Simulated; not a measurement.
# Ni2S2Ge2, r2SCANh: a self-consistent calculation at fixed positions

Program: an electronic-structure code (development build), plane waves with its own PAW datasets. The cell is a known structure type with other elements put in, at an estimated volume. It was generated, and needn't be a real material.

## Input

Lengths are in Å, energies in eV and positions fractional. Keys for the starting density, mixing and convergence are left out.

```yaml
crystal:
  lattice:
    - [3.4497089, 0.0, 0.0]
    - [0.0, 3.4497089, 0.0]
    - [0.0, 0.0, 7.62912818]
  atoms:
    - { symbol: Ni, position: [0.0, 0.5, 0.276], spin: 2.0 }
    - { symbol: Ni, position: [0.5, 0.0, 0.724], spin: -2.0 }
    - { symbol: S, position: [0.0, 0.5, 0.622], spin: 0.0 }
    - { symbol: S, position: [0.5, 0.0, 0.378], spin: 0.0 }
    - { symbol: Ge, position: [0.0, 0.0, 0.0], spin: 0.0 }
    - { symbol: Ge, position: [0.5, 0.5, 0.0], spin: 0.0 }
kpoints:
  mp_grid: { grid: [5, 5, 3], shift: [0, 0, 0] }
magnetization:
  spin_polarized: true
scf:
  occupations: { method: fermi_dirac }
hamiltonian:
  pseudopotentials: { kind: paw }
  xc: r2scanh
basis:
  ecutwfc: 500
```

## Result

- Free energy: -22102.4785 eV per cell, -3683.7464 eV per atom (its zero depends on the PAW datasets)
- Energy extrapolated to zero smearing: -22102.4505 eV per cell
- Valence electrons: 76
- k-points at the start of the run: 12
- Spin: collinear
- Total spin moment of the cell: about 0.0 μB

Electrons near each atom are the smooth valence density's integral over a sphere (radii in Å: Ni 1.38, S 1.32, Ge 1.40). The spheres may overlap, only waves up to 11 Å⁻¹ are summed, and the values aren't ionic charges. The spin moments are the program's own, from other spheres that don't overlap.

| Atom | Electrons | Spin moment, μB |
|---|---|---|
| Ni 1 | 17.30 | 1.28 |
| Ni 2 | 17.30 | -1.28 |
| S 3 | 5.28 | -0.18 |
| S 4 | 5.28 | 0.18 |
| Ge 5 | 13.28 | 0.00 |
| Ge 6 | 13.28 | 0.00 |

Long-wave Fourier components of the smooth valence density, as its integral over the cell times exp(-iG·r), in electrons:

| h k l | d, Å | Re | Im |
|---|---|---|---|
| 0 0 1 | 7.629 | 12.8 | 0.00 |
| 0 0 2 | 3.815 | -6.20 | 0.00 |
| 0 1 1 | 3.143 | 0.00 | 23.4 |
| 0 1 -1 | 3.143 | 0.00 | -23.4 |
| 1 0 1 | 3.143 | 0.00 | -23.4 |
| 1 0 -1 | 3.143 | 0.00 | 23.4 |
| 0 1 2 | 2.559 | 0.00 | -4.16 |
| 0 1 -2 | 2.559 | 0.00 | 4.16 |
| 1 0 2 | 2.559 | 0.00 | 4.16 |
| 1 0 -2 | 2.559 | 0.00 | -4.16 |
| 0 0 3 | 2.543 | 31.7 | 0.00 |
| 1 1 0 | 2.439 | -10.5 | 0.00 |
| 1 -1 0 | 2.439 | -10.5 | 0.00 |
| 1 1 1 | 2.323 | 22.2 | 0.00 |

This state isn't known to be the ground state.
